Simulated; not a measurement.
# Si2Li2Ga2As4Nb2, PBE: a self-consistent calculation at fixed positions

Program: an electronic-structure code (development build), plane waves with its own PAW datasets. The cell is a stack of two films. It was generated, and needn't be a real material.

## Input

Lengths are in Å, energies in eV and positions fractional. Keys for the starting density, mixing and convergence are left out.

```yaml
crystal:
  lattice:
    - [3.795361, -0.020177, 0.078733]
    - [-1.919744, 4.295894, -0.072251]
    - [0.297403, -0.113593, 14.570201]
  atoms:
    - { symbol: Si, position: [0.356109, 0.270541, 0.174692] }
    - { symbol: Si, position: [0.652539, 0.903263, 0.423406] }
    - { symbol: Li, position: [0.698964, 0.920623, 0.06055] }
    - { symbol: Li, position: [0.015268, 0.606734, 0.305917] }
    - { symbol: Ga, position: [0.043803, 0.588984, 0.122913] }
    - { symbol: Ga, position: [0.335832, 0.263146, 0.359525] }
    - { symbol: As, position: [0.069695, 0.525417, 0.587201] }
    - { symbol: As, position: [0.763816, 0.96145, 0.609295] }
    - { symbol: Nb, position: [0.962699, 0.481106, 0.909839] }
    - { symbol: Nb, position: [0.147148, 0.796869, 0.728575] }
    - { symbol: As, position: [0.682906, 0.943462, 0.874826] }
    - { symbol: As, position: [0.391242, 0.375972, 0.769312] }
kpoints:
  mp_grid: { grid: [5, 4, 2], shift: [0.5, 0.0, 0.5] }
magnetization:
  spin_polarized: false
scf:
  occupations: { method: fermi_dirac }
hamiltonian:
  pseudopotentials: { kind: paw }
  xc: pbe
basis:
  ecutwfc: 420
```

## Result

- Free energy: -37775.0291 eV per cell, -3147.9191 eV per atom (its zero depends on the PAW datasets)
- Energy extrapolated to zero smearing: -37774.9219 eV per cell
- Valence electrons: 126
- k-points at the start of the run: 20
- Spin: not polarised

Electrons near each atom are the smooth valence density's integral over a sphere (radii in Å: Si 1.40, Li 1.40, Ga 1.40, As 1.40, Nb 1.40). The spheres may overlap, only waves up to 11 Å⁻¹ are summed, and the values aren't ionic charges.

| Atom | Electrons |
|---|---|
| Si 1 | 3.14 |
| Si 2 | 2.99 |
| Li 3 | 2.73 |
| Li 4 | 2.76 |
| Ga 5 | 12.10 |
| Ga 6 | 11.96 |
| As 7 | 14.23 |
| As 8 | 14.17 |
| Nb 9 | 11.32 |
| Nb 10 | 11.62 |
| As 11 | 14.34 |
| As 12 | 14.28 |

Long-wave Fourier components of the smooth valence density, as its integral over the cell times exp(-iG·r), in electrons:

| h k l | d, Å | Re | Im |
|---|---|---|---|
| 0 0 1 | 14.560 | -1.70 | 33.5 |
| 0 0 2 | 7.280 | -12.8 | -1.70 |
| 0 0 3 | 4.853 | -1.56 | 5.02 |
| 0 1 0 | 4.285 | -12.2 | 4.81 |
| 0 1 -1 | 4.128 | 4.29 | -0.48 |
| 0 1 1 | 4.094 | -14.0 | 11.0 |
| 0 1 -2 | 3.718 | -15.6 | -2.15 |
| 0 1 2 | 3.669 | 20.5 | 11.0 |
| 0 0 4 | 3.640 | -36.3 | -13.5 |
| 1 -1 0 | 3.481 | -9.96 | 10.5 |
| 1 0 0 | 3.456 | 14.2 | -4.48 |
| 1 -1 1 | 3.420 | -23.0 | -3.07 |
| 1 0 1 | 3.386 | -6.37 | 7.44 |
| 1 -1 -1 | 3.353 | 3.93 | 0.08 |

This state isn't known to be the ground state.
